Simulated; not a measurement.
# Cu8S8, LDA: a self-consistent calculation at fixed positions

Program: an electronic-structure code (development build), plane waves with its own PAW datasets. The cell is a known structure type with other elements put in, at an estimated volume. It was generated, and needn't be a real material.

## Input

Lengths are in Å, energies in eV and positions fractional. Keys for the starting density, mixing and convergence are left out.

```yaml
crystal:
  lattice:
    - [20.08865031, 0.0, 0.0]
    - [0.0, 3.50876618, 0.0]
    - [0.0, 0.0, 4.13533201]
  atoms:
    - { symbol: Cu, position: [0.1875, 0.25, 0.167] }
    - { symbol: Cu, position: [0.6875, 0.25, 0.167] }
    - { symbol: Cu, position: [0.0625, 0.75, 0.667] }
    - { symbol: Cu, position: [0.5625, 0.75, 0.667] }
    - { symbol: Cu, position: [0.4375, 0.25, 0.333] }
    - { symbol: Cu, position: [0.9375, 0.25, 0.333] }
    - { symbol: Cu, position: [0.3125, 0.75, 0.833] }
    - { symbol: Cu, position: [0.8125, 0.75, 0.833] }
    - { symbol: S, position: [0.0695, 0.25, 0.111] }
    - { symbol: S, position: [0.5695, 0.25, 0.111] }
    - { symbol: S, position: [0.1805, 0.75, 0.611] }
    - { symbol: S, position: [0.6805, 0.75, 0.611] }
    - { symbol: S, position: [0.3195, 0.25, 0.389] }
    - { symbol: S, position: [0.8195, 0.25, 0.389] }
    - { symbol: S, position: [0.4305, 0.75, 0.889] }
    - { symbol: S, position: [0.9305, 0.75, 0.889] }
kpoints:
  mp_grid: { grid: [1, 5, 4], shift: [0.0, 0.5, 0.5] }
magnetization:
  spin_polarized: true
  magnetic_field: -34.28
scf:
  occupations: { method: gaussian, width: 0.138 }
hamiltonian:
  pseudopotentials: { kind: paw }
  xc: lda
basis:
  ecutwfc: 420
```

## Result

- Free energy: -59396.3791 eV per cell, -3712.2737 eV per atom (its zero depends on the PAW datasets)
- Energy extrapolated to zero smearing: -59396.2815 eV per cell
- Valence electrons: 200
- k-points at the start of the run: 6
- Spin: collinear, with every site's spin moment under 0.01 μB

Electrons near each atom are the smooth valence density's integral over a sphere (radii in Å: Cu 1.40, S 1.32). The spheres may overlap, only waves up to 11 Å⁻¹ are summed, and the values aren't ionic charges.

| Atom | Electrons |
|---|---|
| Cu 1 | 18.23 |
| Cu 2 | 18.23 |
| Cu 3 | 18.23 |
| Cu 4 | 18.23 |
| Cu 5 | 18.23 |
| Cu 6 | 18.23 |
| Cu 7 | 18.23 |
| Cu 8 | 18.23 |
| S 9 | 5.08 |
| S 10 | 5.08 |
| S 11 | 5.08 |
| S 12 | 5.08 |
| S 13 | 5.08 |
| S 14 | 5.08 |
| S 15 | 5.08 |
| S 16 | 5.08 |

Long-wave Fourier components of the smooth valence density, as its integral over the cell times exp(-iG·r), in electrons:

| h k l | d, Å | Re | Im |
|---|---|---|---|
| 4 0 0 | 5.022 | -6.38 | 0.00 |
| 2 0 1 | 3.824 | -30.5 | 0.00 |
| 2 0 -1 | 3.824 | -30.5 | 0.00 |
| 4 0 1 | 3.192 | 89.1 | 0.00 |
| 4 0 -1 | 3.192 | -89.1 | 0.00 |
| 4 1 0 | 2.876 | 95.2 | 0.00 |
| 4 -1 0 | 2.876 | -95.2 | 0.00 |
| 0 1 1 | 2.675 | -106 | 0.00 |
| 0 1 -1 | 2.675 | 106 | 0.00 |
| 6 0 1 | 2.602 | 28.0 | 0.00 |
| 6 0 -1 | 2.602 | 28.0 | 0.00 |
| 2 1 1 | 2.585 | -46.7 | 0.00 |
| 2 1 -1 | 2.585 | -46.7 | 0.00 |
| 2 -1 1 | 2.585 | 46.7 | 0.00 |

This state isn't known to be the ground state.
